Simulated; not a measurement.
# Co2B2Nd, PBE: a self-consistent calculation at fixed positions

Program: an electronic-structure code (development build), plane waves with its own PAW datasets. The cell is strained, with displaced atoms. It was generated, and needn't be a real material.

## Input

Lengths are in Å, energies in eV and positions fractional. Keys for the starting density, mixing and convergence are left out.

```yaml
crystal:
  lattice:
    - [-0.017994, 3.68183, 0.046629]
    - [3.533081, -0.017994, 0.015351]
    - [1.736681, 1.768548, -4.768026]
  atoms:
    - { symbol: Co, position: [0.735976, 0.237696, 0.510895] }
    - { symbol: Co, position: [0.262464, 0.77223, 0.504842] }
    - { symbol: B, position: [0.356669, 0.398097, 0.26238] }
    - { symbol: B, position: [0.633161, 0.610798, 0.764175] }
    - { symbol: Nd, position: [0.028319, 0.001894, 0.991548] }
kpoints:
  mp_grid: { grid: [5, 5, 4], shift: [0.0, 0.5, 0.5] }
magnetization:
  spin_polarized: false
scf:
  occupations: { method: fermi_dirac }
  lower_state_search: "off"
hamiltonian:
  pseudopotentials: { kind: paw }
  xc: pbe
basis:
  ecutwfc: 420
```

## Result

- Free energy: -17895.4073 eV per cell, -3579.0815 eV per atom (its zero depends on the PAW datasets)
- Energy extrapolated to zero smearing: -17895.1480 eV per cell
- Valence electrons: 54
- k-points at the start of the run: 50
- Spin: not polarised

Electrons near each atom are the smooth valence density's integral over a sphere (radii in Å: Co 1.39, B 1.15, Nd 1.40). The spheres may overlap, only waves up to 11 Å⁻¹ are summed, and the values aren't ionic charges.

| Atom | Electrons |
|---|---|
| Co 1 | 17.10 |
| Co 2 | 17.12 |
| B 3 | 2.75 |
| B 4 | 2.75 |
| Nd 5 | 11.63 |

Long-wave Fourier components of the smooth valence density, as its integral over the cell times exp(-iG·r), in electrons:

| h k l | d, Å | Re | Im |
|---|---|---|---|
| 0 0 1 | 4.798 | -19.8 | 2.02 |
| 1 0 0 | 3.467 | 3.19 | -1.47 |
| 1 0 1 | 3.407 | 6.72 | -0.91 |
| 0 1 0 | 3.325 | 7.78 | -0.10 |
| 0 1 1 | 3.306 | 3.05 | 0.72 |
| 1 -1 0 | 2.562 | -15.9 | -1.56 |
| 1 1 1 | 2.536 | -15.4 | 0.86 |
| 1 0 -1 | 2.446 | 8.31 | -0.80 |
| 0 0 2 | 2.399 | 24.6 | -1.37 |
| 1 0 2 | 2.384 | 4.62 | -0.39 |
| 0 1 -1 | 2.382 | 2.77 | -0.28 |
| 0 1 2 | 2.361 | 7.21 | -0.03 |
| 1 -1 -1 | 2.271 | 24.8 | 0.87 |
| 1 1 0 | 2.265 | 24.8 | -1.31 |

This state isn't known to be the ground state.
